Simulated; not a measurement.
# PdCu2MgO12, r2SCAN: a self-consistent calculation at fixed positions

Program: an electronic-structure code (development build), plane waves with its own PAW datasets. The cell is a known structure type with other elements put in, at an estimated volume. It was generated, and needn't be a real material.

## Input

Lengths are in Å, energies in eV and positions fractional. Keys for the starting density, mixing and convergence are left out.

```yaml
crystal:
  lattice:
    - [2.547676, 4.412704, 0.0]
    - [-2.547676, 4.412704, 0.0]
    - [0.0, 0.0, 9.315601]
  atoms:
    - { symbol: Pd, position: [0.0, 0.0, 0.0] }
    - { symbol: Cu, position: [0.33333, 0.33334, 0.0] }
    - { symbol: Cu, position: [0.66667, 0.66666, 0.0] }
    - { symbol: Mg, position: [0.0, 0.0, 0.5] }
    - { symbol: O, position: [0.307, 0.693, 0.1045] }
    - { symbol: O, position: [0.0, 0.307, 0.1045] }
    - { symbol: O, position: [0.693, 0.0, 0.1045] }
    - { symbol: O, position: [0.0, 0.693, 0.8955] }
    - { symbol: O, position: [0.693, 0.307, 0.8955] }
    - { symbol: O, position: [0.307, 0.0, 0.8955] }
    - { symbol: O, position: [0.307, 0.693, 0.3769] }
    - { symbol: O, position: [0.0, 0.307, 0.3769] }
    - { symbol: O, position: [0.693, 0.0, 0.3769] }
    - { symbol: O, position: [0.0, 0.693, 0.6231] }
    - { symbol: O, position: [0.693, 0.307, 0.6231] }
    - { symbol: O, position: [0.307, 0.0, 0.6231] }
kpoints:
  mp_grid: { grid: [4, 4, 2], shift: [0.0, 0.0, 0.0] }
magnetization:
  spin_polarized: false
scf:
  occupations: { method: fermi_dirac }
  lower_state_search: "off"
hamiltonian:
  pseudopotentials: { kind: paw }
  xc: r2scan
basis:
  ecutwfc: 500
```

## Result

- Free energy: -28952.3625 eV per cell, -1809.5227 eV per atom (its zero depends on the PAW datasets)
- Energy extrapolated to zero smearing: -28951.9742 eV per cell
- Valence electrons: 138
- k-points at the start of the run: 8
- Spin: not polarised

Electrons near each atom are the smooth valence density's integral over a sphere (radii in Å: Pd 1.40, Cu 1.40, Mg 1.40, O 0.95). The spheres may overlap, only waves up to 11 Å⁻¹ are summed, and the values aren't ionic charges.

| Atom | Electrons |
|---|---|
| Pd 1 | 19.36 |
| Cu 2 | 19.02 |
| Cu 3 | 19.02 |
| Mg 4 | 10.59 |
| O 5 | 5.61 |
| O 6 | 5.61 |
| O 7 | 5.61 |
| O 8 | 5.61 |
| O 9 | 5.61 |
| O 10 | 5.61 |
| O 11 | 5.17 |
| O 12 | 5.17 |
| O 13 | 5.17 |
| O 14 | 5.17 |
| O 15 | 5.17 |
| O 16 | 5.17 |

Long-wave Fourier components of the smooth valence density, as its integral over the cell times exp(-iG·r), in electrons:

| h k l | d, Å | Re | Im |
|---|---|---|---|
| 0 0 1 | 9.316 | 46.6 | 0.00 |
| 0 0 2 | 4.658 | 64.5 | 0.00 |
| 0 1 0 | 4.413 | 12.1 | 0.00 |
| 1 0 0 | 4.413 | 12.1 | 0.00 |
| 1 1 0 | 4.413 | 12.1 | 0.00 |
| 0 1 1 | 3.988 | -10.1 | 0.00 |
| 0 1 -1 | 3.988 | -10.1 | 0.00 |
| 1 0 1 | 3.988 | -10.1 | 0.00 |
| 1 0 -1 | 3.988 | -10.1 | 0.00 |
| 1 1 1 | 3.988 | -10.1 | 0.00 |
| 1 1 -1 | 3.988 | -10.1 | 0.00 |
| 0 1 2 | 3.203 | 5.32 | 0.00 |
| 0 1 -2 | 3.203 | 5.32 | 0.00 |
| 1 0 2 | 3.203 | 5.32 | 0.00 |

This state isn't known to be the ground state.
